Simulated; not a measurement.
# Rb2Br6W, PBE: a self-consistent calculation at fixed positions

Program: an electronic-structure code (development build), plane waves with its own PAW datasets. The cell matches entry 8104193 of the Crystallography Open Database, at 1.027 times its volume per atom.

## Input

Lengths are in Å, energies in eV and positions fractional. Keys for the starting density, mixing and convergence are left out.

```yaml
crystal:
  lattice:
    - [0.0, 5.291247, 5.291247]
    - [5.291247, 0.0, 5.291247]
    - [5.291247, 5.291247, 0.0]
  atoms:
    - { symbol: Rb, position: [0.25, 0.25, 0.25] }
    - { symbol: Rb, position: [0.75, 0.75, 0.75] }
    - { symbol: Br, position: [0.75979, 0.24021, 0.24021] }
    - { symbol: Br, position: [0.24021, 0.75979, 0.24021] }
    - { symbol: Br, position: [0.24021, 0.75979, 0.75979] }
    - { symbol: Br, position: [0.75979, 0.24021, 0.75979] }
    - { symbol: Br, position: [0.24021, 0.24021, 0.75979] }
    - { symbol: Br, position: [0.75979, 0.75979, 0.24021] }
    - { symbol: W, position: [0.0, 0.0, 0.0] }
kpoints:
  mp_grid: { grid: [3, 3, 3], shift: [0.0, 0.0, 0.0] }
magnetization:
  spin_polarized: false
scf:
  occupations: { method: fermi_dirac }
  lower_state_search: "off"
hamiltonian:
  pseudopotentials: { kind: paw }
  xc: pbe
basis:
  ecutwfc: 420
```

## Result

- Free energy: -33628.0405 eV per cell, -3736.4489 eV per atom (its zero depends on the PAW datasets)
- Energy extrapolated to zero smearing: -33627.9008 eV per cell
- Valence electrons: 74
- k-points at the start of the run: 4
- Spin: not polarised

Electrons near each atom are the smooth valence density's integral over a sphere (radii in Å: Rb 1.40, Br 1.40, W 1.40). The spheres may overlap, only waves up to 11 Å⁻¹ are summed, and the values aren't ionic charges.

| Atom | Electrons |
|---|---|
| Rb 1 | 7.44 |
| Rb 2 | 7.44 |
| Br 3 | 6.11 |
| Br 4 | 6.11 |
| Br 5 | 6.11 |
| Br 6 | 6.11 |
| Br 7 | 6.11 |
| Br 8 | 6.11 |
| W 9 | 12.26 |

Long-wave Fourier components of the smooth valence density, as its integral over the cell times exp(-iG·r), in electrons:

| h k l | d, Å | Re | Im |
|---|---|---|---|
| 0 0 1 | 6.110 | 13.7 | 0.00 |
| 0 1 0 | 6.110 | 13.7 | 0.00 |
| 1 0 0 | 6.110 | 13.7 | 0.00 |
| 1 1 1 | 6.110 | 13.7 | 0.00 |
| 0 1 1 | 5.291 | 8.34 | 0.00 |
| 1 0 1 | 5.291 | 8.34 | 0.00 |
| 1 1 0 | 5.291 | 8.34 | 0.00 |
| 0 1 -1 | 3.741 | 11.5 | 0.00 |
| 1 0 -1 | 3.741 | 11.5 | 0.00 |
| 1 1 2 | 3.741 | 11.5 | 0.00 |
| 1 2 1 | 3.741 | 11.5 | 0.00 |
| 1 -1 0 | 3.741 | 11.5 | 0.00 |
| 2 1 1 | 3.741 | 11.5 | 0.00 |
| 0 1 2 | 3.191 | 7.32 | 0.00 |

This state isn't known to be the ground state.
